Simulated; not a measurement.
# TeZr, a composed functional: a self-consistent calculation at fixed positions

Program: an electronic-structure code (development build), plane waves with its own PAW datasets. The cell matches entry 1540993 of the Crystallography Open Database, at 1.035 times its volume per atom.

## Input

Lengths are in Å, energies in eV and positions fractional. Keys for the starting density, mixing and convergence are left out.

```yaml
crystal:
  lattice:
    - [3.803098, 0.0, 0.0]
    - [-1.901549, 3.293584, 0.0]
    - [0.0, 0.0, 3.904244]
  atoms:
    - { symbol: Te, position: [0.0, 0.0, 0.0] }
    - { symbol: Zr, position: [0.3333, 0.6667, 0.5] }
kpoints:
  mp_grid: { grid: [4, 4, 3], shift: [0, 0, 0] }
magnetization:
  spin_polarized: false
scf:
  occupations: { method: cold, width: 0.1005 }
hamiltonian:
  pseudopotentials: { kind: paw }
  xc:
    exchange: pbe
    correlation: pbe
    exx: { coeff: 0.11, omega: 0.12 }
basis:
  ecutwfc: 420
```

## Result

The hybrid ran on the mesh above. Its free energy and density were then corrected to a 6×6×5 mesh, by adding the change that a PBE run showed between the two meshes.

- Free energy: -11168.6563 eV per cell, -5584.3282 eV per atom (its zero depends on the PAW datasets)
- Valence electrons: 28
- k-points at the start of the run: 14
- Spin: not polarised

Electrons near each atom are the smooth valence density's integral over a sphere (radii in Å: Te 1.40, Zr 1.40). The spheres may overlap, only waves up to 11 Å⁻¹ are summed, and the values aren't ionic charges.

| Atom | Electrons |
|---|---|
| Te 1 | 14.31 |
| Zr 2 | 9.97 |

Long-wave Fourier components of the smooth valence density, as its integral over the cell times exp(-iG·r), in electrons:

| h k l | d, Å | Re | Im |
|---|---|---|---|
| 0 0 1 | 3.904 | 3.74 | 0.00 |
| 0 1 0 | 3.294 | 6.85 | 5.56 |
| 1 0 0 | 3.294 | 6.85 | -5.56 |
| 1 -1 0 | 3.294 | 6.85 | 5.56 |
| 0 1 1 | 2.518 | 10.2 | -3.98 |
| 0 1 -1 | 2.518 | 10.2 | -3.98 |
| 1 0 1 | 2.518 | 10.2 | 3.98 |
| 1 0 -1 | 2.518 | 10.2 | 3.98 |
| 1 -1 1 | 2.518 | 10.2 | -3.98 |
| 1 -1 -1 | 2.518 | 10.2 | -3.98 |
| 0 0 2 | 1.952 | 8.81 | 0.00 |
| 1 1 0 | 1.902 | 8.45 | 0.00 |
| 1 -2 0 | 1.901 | 8.45 | 0.00 |
| 2 -1 0 | 1.901 | 8.45 | 0.00 |

This state isn't known to be the ground state.
